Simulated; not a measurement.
# Si2Zr2F2, PBE: a self-consistent calculation at fixed positions

Program: an electronic-structure code (development build), plane waves with its own PAW datasets. The cell is a known structure type with other elements put in, at an estimated volume. It was generated, and needn't be a real material.

## Input

Lengths are in Å, energies in eV and positions fractional. Keys for the starting density, mixing and convergence are left out.

```yaml
crystal:
  lattice:
    - [3.218751, 0.0, 0.0]
    - [0.0, 3.218751, 0.0]
    - [0.0, 0.0, 8.281396]
  atoms:
    - { symbol: Si, position: [0.0, 0.0, 0.0] }
    - { symbol: Si, position: [0.5, 0.5, 0.0] }
    - { symbol: Zr, position: [0.0, 0.5, 0.225] }
    - { symbol: Zr, position: [0.5, 0.0, 0.775] }
    - { symbol: F, position: [0.0, 0.5, 0.636] }
    - { symbol: F, position: [0.5, 0.0, 0.364] }
kpoints:
  mp_grid: { grid: [6, 6, 2], shift: [0.0, 0.0, 0.0] }
magnetization:
  spin_polarized: false
scf:
  occupations: { method: fermi_dirac, width: 0.0152 }
  lower_state_search: "off"
hamiltonian:
  pseudopotentials: { kind: paw }
  xc: pbe
basis:
  ecutwfc: 420
```

## Result

- Free energy: -11256.8297 eV per cell, -1876.1383 eV per atom (its zero depends on the PAW datasets)
- Energy extrapolated to zero smearing: -11256.8276 eV per cell
- Valence electrons: 46
- k-points at the start of the run: 20
- Spin: not polarised

Electrons near each atom are the smooth valence density's integral over a sphere (radii in Å: Si 1.40, Zr 1.40, F 0.96). The spheres may overlap, only waves up to 11 Å⁻¹ are summed, and the values aren't ionic charges.

| Atom | Electrons |
|---|---|
| Si 1 | 4.74 |
| Si 2 | 4.74 |
| Zr 3 | 10.45 |
| Zr 4 | 10.45 |
| F 5 | 6.66 |
| F 6 | 6.66 |

Long-wave Fourier components of the smooth valence density, as its integral over the cell times exp(-iG·r), in electrons:

| h k l | d, Å | Re | Im |
|---|---|---|---|
| 0 0 1 | 8.281 | 1.45 | 0.00 |
| 0 0 2 | 4.141 | -12.5 | 0.00 |
| 0 1 1 | 3.000 | 0.00 | 3.59 |
| 0 1 -1 | 3.000 | 0.00 | -3.59 |
| 1 0 1 | 3.000 | 0.00 | -3.59 |
| 1 0 -1 | 3.000 | 0.00 | 3.59 |
| 0 0 3 | 2.760 | 5.05 | 0.00 |
| 0 1 2 | 2.541 | 0.00 | 13.0 |
| 0 1 -2 | 2.541 | 0.00 | -13.0 |
| 1 0 2 | 2.541 | 0.00 | -13.0 |
| 1 0 -2 | 2.541 | 0.00 | 13.0 |
| 1 1 0 | 2.276 | -16.4 | 0.00 |
| 1 -1 0 | 2.276 | -16.4 | 0.00 |
| 1 1 1 | 2.195 | 5.14 | 0.00 |

This state isn't known to be the ground state.
